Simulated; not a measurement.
# Se4Cm2, PBE: a self-consistent calculation at fixed positions

Program: an electronic-structure code (development build), plane waves with its own PAW datasets. The cell is strained, with displaced atoms. It was generated, and needn't be a real material.

## Input

Lengths are in Å, energies in eV and positions fractional. Keys for the starting density, mixing and convergence are left out.

```yaml
crystal:
  lattice:
    - [4.062021, 0.046366, 0.001644]
    - [0.046366, 4.000827, 0.093994]
    - [0.003359, 0.192049, 8.400617]
  atoms:
    - { symbol: Se, position: [0.032204, 0.00027, 0.994935] }
    - { symbol: Se, position: [0.491252, 0.420009, 0.019821] }
    - { symbol: Se, position: [0.611108, 0.008439, 0.607431] }
    - { symbol: Se, position: [0.011862, 0.466756, 0.397106] }
    - { symbol: Cm, position: [0.58826, 0.976695, 0.24224] }
    - { symbol: Cm, position: [0.933776, 0.513134, 0.733567] }
kpoints:
  mp_grid: { grid: [5, 5, 2], shift: [0.5, 0.5, 0.0] }
magnetization:
  spin_polarized: true
scf:
  occupations: { method: gaussian, width: 0.0102 }
hamiltonian:
  pseudopotentials: { kind: paw }
  xc: pbe
basis:
  ecutwfc: 420
```

## Result

- Free energy: -54271.1252 eV per cell, -9045.1875 eV per atom (its zero depends on the PAW datasets)
- Energy extrapolated to zero smearing: -54271.1252 eV per cell
- Valence electrons: 100
- k-points at the start of the run: 26
- Spin: collinear
- Total spin moment of the cell: about 13.8 μB

Electrons near each atom are the smooth valence density's integral over a sphere (radii in Å: Se 1.40, Cm 1.40). The spheres may overlap, only waves up to 11 Å⁻¹ are summed, and the values aren't ionic charges. The spin moments are the program's own, from other spheres that don't overlap.

| Atom | Electrons | Spin moment, μB |
|---|---|---|
| Se 1 | 15.14 | -0.01 |
| Se 2 | 15.20 | -0.01 |
| Se 3 | 15.25 | -0.02 |
| Se 4 | 15.07 | -0.03 |
| Cm 5 | 15.50 | 6.36 |
| Cm 6 | 15.51 | 6.38 |

Long-wave Fourier components of the smooth valence density, as its integral over the cell times exp(-iG·r), in electrons:

| h k l | d, Å | Re | Im |
|---|---|---|---|
| 0 0 1 | 8.394 | 5.23 | -1.14 |
| 0 0 2 | 4.197 | 6.94 | -6.37 |
| 1 0 0 | 4.061 | 3.53 | 15.6 |
| 0 1 0 | 3.997 | 1.75 | -6.62 |
| 0 1 1 | 3.675 | 2.21 | -9.35 |
| 1 0 -1 | 3.656 | -0.03 | -17.4 |
| 1 0 1 | 3.656 | -8.23 | 0.05 |
| 0 1 -1 | 3.545 | 4.40 | 2.41 |
| 0 1 2 | 2.964 | 1.55 | -24.7 |
| 1 0 -2 | 2.918 | -8.06 | -30.7 |
| 1 0 2 | 2.918 | 9.58 | 10.7 |
| 1 1 0 | 2.882 | -16.0 | 9.97 |
| 0 1 -2 | 2.830 | 0.34 | 8.67 |
| 1 -1 0 | 2.817 | -13.4 | 4.09 |

This state isn't known to be the ground state. An open f shell has many self-consistent states, and a run often ends in a higher one.
